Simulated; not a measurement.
# As2Br6, r2SCAN: a self-consistent calculation at fixed positions

Program: an electronic-structure code (development build), plane waves with its own PAW datasets. The cell is a known structure type with other elements put in, then strained and with its atoms displaced. It was generated, and needn't be a real material.

## Input

Lengths are in Å, energies in eV and positions fractional. Keys for the starting density, mixing and convergence are left out.

```yaml
crystal:
  lattice:
    - [2.675812, 4.625399, 0.165522]
    - [-2.732305, 4.658015, -0.001624]
    - [0.297564, 0.168459, 9.760322]
  atoms:
    - { symbol: As, position: [0.309979, 0.339401, 0.22777] }
    - { symbol: As, position: [0.702561, 0.666859, 0.739299] }
    - { symbol: Br, position: [0.015964, 0.989505, 0.238324] }
    - { symbol: Br, position: [0.009493, 0.005564, 0.765541] }
    - { symbol: Br, position: [0.311635, 0.34501, 0.607531] }
    - { symbol: Br, position: [0.669789, 0.670723, 0.095569] }
    - { symbol: Br, position: [0.350317, 0.307041, 0.922868] }
    - { symbol: Br, position: [0.714283, 0.644745, 0.422689] }
kpoints:
  mp_grid: { grid: [4, 4, 2], shift: [0.0, 0.0, 0.5] }
magnetization:
  spin_polarized: false
scf:
  occupations: { method: fermi_dirac }
  lower_state_search: "off"
hamiltonian:
  pseudopotentials: { kind: paw }
  xc: r2scan
basis:
  ecutwfc: 500
```

## Result

- Free energy: -26483.6529 eV per cell, -3310.4566 eV per atom (its zero depends on the PAW datasets)
- Energy extrapolated to zero smearing: -26483.6269 eV per cell
- Valence electrons: 72
- k-points at the start of the run: 16
- Spin: not polarised

Electrons near each atom are the smooth valence density's integral over a sphere (radii in Å: As 1.40, Br 1.40). The spheres may overlap, only waves up to 11 Å⁻¹ are summed, and the values aren't ionic charges.

| Atom | Electrons |
|---|---|
| As 1 | 13.18 |
| As 2 | 13.16 |
| Br 3 | 5.89 |
| Br 4 | 5.89 |
| Br 5 | 5.91 |
| Br 6 | 5.91 |
| Br 7 | 5.90 |
| Br 8 | 5.89 |

Long-wave Fourier components of the smooth valence density, as the integral over the cell of the density times exp(-iG·r), in electrons:

| h k l | d, Å | Re | Im |
|---|---|---|---|
| 0 0 1 | 9.742 | 2.41 | 0.47 |
| 0 0 2 | 4.871 | -25.0 | -6.10 |
| 0 1 0 | 4.695 | -12.5 | -0.05 |
| 1 0 0 | 4.640 | -6.37 | 0.11 |
| 1 1 0 | 4.639 | -16.7 | 0.52 |
| 1 0 1 | 4.309 | -15.1 | -2.66 |
| 0 1 -1 | 4.290 | 12.8 | -3.31 |
| 1 1 1 | 4.247 | 10.9 | 1.07 |
| 0 1 1 | 4.172 | -9.82 | -2.22 |
| 1 1 -1 | 4.132 | -9.68 | 3.31 |
| 1 0 -1 | 4.078 | 12.0 | -3.10 |
| 1 0 2 | 3.485 | -4.89 | 2.97 |
| 0 1 -2 | 3.442 | 1.54 | -3.56 |
| 1 1 2 | 3.421 | 4.14 | 2.69 |

This state isn't known to be the ground state.
